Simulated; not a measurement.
# Pd3Tl3Y3O4I2, a composed functional: a self-consistent calculation at fixed positions

Program: an electronic-structure code (development build), plane waves with its own PAW datasets. The cell is a stack of two films. It was generated, and needn't be a real material.

## Input

Lengths are in Å, energies in eV and positions fractional. Keys for the starting density, mixing and convergence are left out.

```yaml
crystal:
  lattice:
    - [3.738057, 0.005464, 0.018301]
    - [0.012659, 8.643665, 0.06458]
    - [0.05388, 0.08206, 10.863315]
  atoms:
    - { symbol: Pd, position: [0.064817, 0.885369, 0.509752] }
    - { symbol: Tl, position: [0.611923, 0.042325, 0.38919] }
    - { symbol: Tl, position: [0.627702, 0.653274, 0.508283] }
    - { symbol: Tl, position: [0.629349, 0.514147, 0.076433] }
    - { symbol: Pd, position: [0.577115, 0.889552, 0.123025] }
    - { symbol: Pd, position: [0.668993, 0.374448, 0.338178] }
    - { symbol: "Y", position: [0.148088, 0.18161, 0.171032] }
    - { symbol: "Y", position: [0.182954, 0.303811, 0.516041] }
    - { symbol: "Y", position: [0.147619, 0.681777, 0.270787] }
    - { symbol: O, position: [0.220383, 0.231622, 0.71073] }
    - { symbol: O, position: [0.689901, 0.943703, 0.631595] }
    - { symbol: I, position: [0.678888, 0.470353, 0.828137] }
    - { symbol: I, position: [0.184552, 0.84402, 0.882136] }
    - { symbol: O, position: [0.124032, 0.185952, 0.940291] }
    - { symbol: O, position: [0.685383, 0.140127, 0.775731] }
kpoints:
  mp_grid: { grid: [5, 2, 2], shift: [0.0, 0.5, 0.5] }
magnetization:
  spin_polarized: false
scf:
  occupations: { method: gaussian, width: 0.1488 }
  lower_state_search: "off"
hamiltonian:
  pseudopotentials: { kind: paw }
  xc: { exchange: { rpw86: 0.74, slater: 0.26 }, correlation: pbe }
basis:
  ecutwfc: 420
```

## Result

- Free energy: -83849.1749 eV per cell, -5589.9450 eV per atom (its zero depends on the PAW datasets)
- Energy extrapolated to zero smearing: -83849.0977 eV per cell
- Valence electrons: 184
- k-points at the start of the run: 10
- Spin: not polarised

Electrons near each atom are the smooth valence density's integral over a sphere (radii in Å: Pd 1.40, Tl 1.40, Y 1.40, O 0.95, I 1.40). The spheres may overlap, only waves up to 11 Å⁻¹ are summed, and the values aren't ionic charges.

| Atom | Electrons |
|---|---|
| Pd 1 | 17.46 |
| Tl 2 | 11.45 |
| Tl 3 | 11.34 |
| Tl 4 | 11.32 |
| Pd 5 | 17.08 |
| Pd 6 | 17.33 |
| Y 7 | 8.75 |
| Y 8 | 8.93 |
| Y 9 | 8.81 |
| O 10 | 5.33 |
| O 11 | 5.36 |
| I 12 | 14.94 |
| I 13 | 14.83 |
| O 14 | 5.25 |
| O 15 | 5.08 |

Long-wave Fourier components of the smooth valence density, as its integral over the cell times exp(-iG·r), in electrons:

| h k l | d, Å | Re | Im |
|---|---|---|---|
| 0 0 1 | 10.862 | -10.7 | -13.4 |
| 0 1 0 | 8.643 | 9.00 | 5.05 |
| 0 1 1 | 6.813 | -4.65 | 4.01 |
| 0 1 -1 | 6.714 | -6.57 | 1.27 |
| 0 0 2 | 5.431 | 9.42 | 14.3 |
| 0 1 2 | 4.630 | 21.1 | 5.92 |
| 0 1 -2 | 4.568 | 0.38 | 33.3 |
| 0 2 0 | 4.322 | 4.59 | 31.3 |
| 0 2 1 | 4.036 | 6.55 | -2.70 |
| 0 2 -1 | 3.995 | 5.09 | -2.65 |
| 1 0 0 | 3.738 | -13.5 | 14.4 |
| 0 0 3 | 3.621 | -33.1 | -6.70 |
| 1 0 1 | 3.545 | -0.08 | 7.15 |
| 1 0 -1 | 3.524 | -15.3 | -15.8 |

This state isn't known to be the ground state.
